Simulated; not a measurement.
# Eu2F2Bi2S4, PBE: a self-consistent calculation at fixed positions

Program: an electronic-structure code (development build), plane waves with its own PAW datasets. The cell is a known structure type with other elements put in, then strained and with its atoms displaced. It was generated, and needn't be a real material.

## Input

Lengths are in Å, energies in eV and positions fractional. Keys for the starting density, mixing and convergence are left out.

```yaml
crystal:
  lattice:
    - [4.107804, -0.012413, -0.018329]
    - [-0.012413, 4.123017, -0.014592]
    - [-0.062072, -0.049416, 13.86612]
  atoms:
    - { symbol: Eu, position: [0.238052, 0.22962, 0.105075] }
    - { symbol: Eu, position: [0.743002, 0.757128, 0.888914] }
    - { symbol: F, position: [0.802575, 0.217882, 0.991976] }
    - { symbol: F, position: [0.26157, 0.716378, 0.997164] }
    - { symbol: Bi, position: [0.245247, 0.240446, 0.612381] }
    - { symbol: Bi, position: [0.746783, 0.740039, 0.361515] }
    - { symbol: S, position: [0.251586, 0.269158, 0.375104] }
    - { symbol: S, position: [0.730266, 0.768523, 0.621633] }
    - { symbol: S, position: [0.207737, 0.245103, 0.801084] }
    - { symbol: S, position: [0.738309, 0.760173, 0.18963] }
kpoints:
  mp_grid: { grid: [5, 5, 2], shift: [0.0, 0.5, 0.5] }
magnetization:
  spin_polarized: false
scf:
  occupations: { method: fermi_dirac }
  lower_state_search: "off"
hamiltonian:
  pseudopotentials: { kind: paw }
  xc: pbe
basis:
  ecutwfc: 420
```

## Result

- Free energy: -47549.2501 eV per cell, -4754.9250 eV per atom (its zero depends on the PAW datasets)
- Energy extrapolated to zero smearing: -47548.3379 eV per cell
- Valence electrons: 102
- k-points at the start of the run: 25
- Spin: not polarised

Electrons near each atom are the smooth valence density's integral over a sphere (radii in Å: Eu 1.40, F 0.96, Bi 1.40, S 1.32). The spheres may overlap, only waves up to 11 Å⁻¹ are summed, and the values aren't ionic charges.

| Atom | Electrons |
|---|---|
| Eu 1 | 14.66 |
| Eu 2 | 14.63 |
| F 3 | 6.71 |
| F 4 | 6.70 |
| Bi 5 | 12.62 |
| Bi 6 | 12.75 |
| S 7 | 5.21 |
| S 8 | 5.20 |
| S 9 | 5.29 |
| S 10 | 5.42 |

Long-wave Fourier components of the smooth valence density, as the integral over the cell of the density times exp(-iG·r), in electrons:

| h k l | d, Å | Re | Im |
|---|---|---|---|
| 0 0 1 | 13.865 | 14.7 | -0.66 |
| 0 0 2 | 6.933 | 11.7 | 0.71 |
| 0 0 3 | 4.622 | 14.5 | 3.91 |
| 0 1 0 | 4.123 | 2.37 | 0.08 |
| 1 0 0 | 4.108 | 2.27 | -0.21 |
| 0 1 -1 | 3.960 | 0.21 | 0.23 |
| 1 0 -1 | 3.948 | 1.51 | 0.24 |
| 0 1 1 | 3.944 | 3.01 | 1.86 |
| 1 0 1 | 3.929 | 3.16 | 1.22 |
| 0 1 -2 | 3.555 | 28.3 | -0.54 |
| 1 0 -2 | 3.548 | 29.9 | -3.37 |
| 0 1 2 | 3.533 | -27.6 | -6.11 |
| 1 0 2 | 3.520 | -27.5 | -4.22 |
| 0 0 4 | 3.466 | -30.5 | -5.84 |

This state isn't known to be the ground state. Spin polarisation was switched off, and a magnetic state may lie much lower.
